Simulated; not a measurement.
# HfLi2S6, PBE: a self-consistent calculation at fixed positions

Program: an electronic-structure code (development build), plane waves with its own PAW datasets. The cell is a known structure type with other elements put in, at an estimated volume. It was generated, and needn't be a real material.

## Input

Lengths are in Å, energies in eV and positions fractional. Keys for the starting density, mixing and convergence are left out.

```yaml
crystal:
  lattice:
    - [2.865327, 4.962888, 0.0]
    - [-2.865327, 4.962888, 0.0]
    - [0.0, 0.0, 5.35063]
  atoms:
    - { symbol: Hf, position: [0.0, 0.0, 0.0] }
    - { symbol: Li, position: [0.3333, 0.3334, 0.5] }
    - { symbol: Li, position: [0.6667, 0.6666, 0.5] }
    - { symbol: S, position: [0.0, 0.3278, 0.2554] }
    - { symbol: S, position: [0.6722, 0.0, 0.2554] }
    - { symbol: S, position: [0.3278, 0.6722, 0.2554] }
    - { symbol: S, position: [0.6722, 0.3278, 0.7446] }
    - { symbol: S, position: [0.3278, 0.0, 0.7446] }
    - { symbol: S, position: [0.0, 0.6722, 0.7446] }
kpoints:
  mp_grid: { grid: [4, 4, 4], shift: [0.0, 0.0, 0.0] }
magnetization:
  spin_polarized: false
scf:
  occupations: { method: fermi_dirac }
  lower_state_search: "off"
hamiltonian:
  pseudopotentials: { kind: paw }
  xc: pbe
basis:
  ecutwfc: 420
```

## Result

- Free energy: -21544.2404 eV per cell, -2393.8045 eV per atom (its zero depends on the PAW datasets)
- Energy extrapolated to zero smearing: -21544.0908 eV per cell
- Valence electrons: 68
- k-points at the start of the run: 24
- Spin: not polarised

Electrons near each atom are the smooth valence density's integral over a sphere (radii in Å: Hf 1.40, Li 1.40, S 1.32). The spheres may overlap, only waves up to 11 Å⁻¹ are summed, and the values aren't ionic charges.

| Atom | Electrons |
|---|---|
| Hf 1 | 24.79 |
| Li 2 | 3.53 |
| Li 3 | 3.53 |
| S 4 | 5.24 |
| S 5 | 5.24 |
| S 6 | 5.24 |
| S 7 | 5.24 |
| S 8 | 5.24 |
| S 9 | 5.24 |

Long-wave Fourier components of the smooth valence density, as its integral over the cell times exp(-iG·r), in electrons:

| h k l | d, Å | Re | Im |
|---|---|---|---|
| 0 0 1 | 5.351 | 16.6 | 0.00 |
| 0 1 0 | 4.963 | 20.1 | 0.00 |
| 1 1 0 | 4.963 | 20.1 | 0.00 |
| 1 0 0 | 4.963 | 20.1 | 0.00 |
| 0 1 1 | 3.639 | 21.5 | 0.00 |
| 0 1 -1 | 3.639 | 21.5 | 0.00 |
| 1 1 1 | 3.639 | 21.5 | 0.00 |
| 1 1 -1 | 3.639 | 21.5 | 0.00 |
| 1 0 1 | 3.639 | 21.5 | 0.00 |
| 1 0 -1 | 3.639 | 21.5 | 0.00 |
| 1 2 0 | 2.865 | 13.5 | 0.00 |
| 1 -1 0 | 2.865 | 13.5 | 0.00 |
| 2 1 0 | 2.865 | 13.5 | 0.00 |
| 0 0 2 | 2.675 | 7.20 | 0.00 |

This state isn't known to be the ground state.
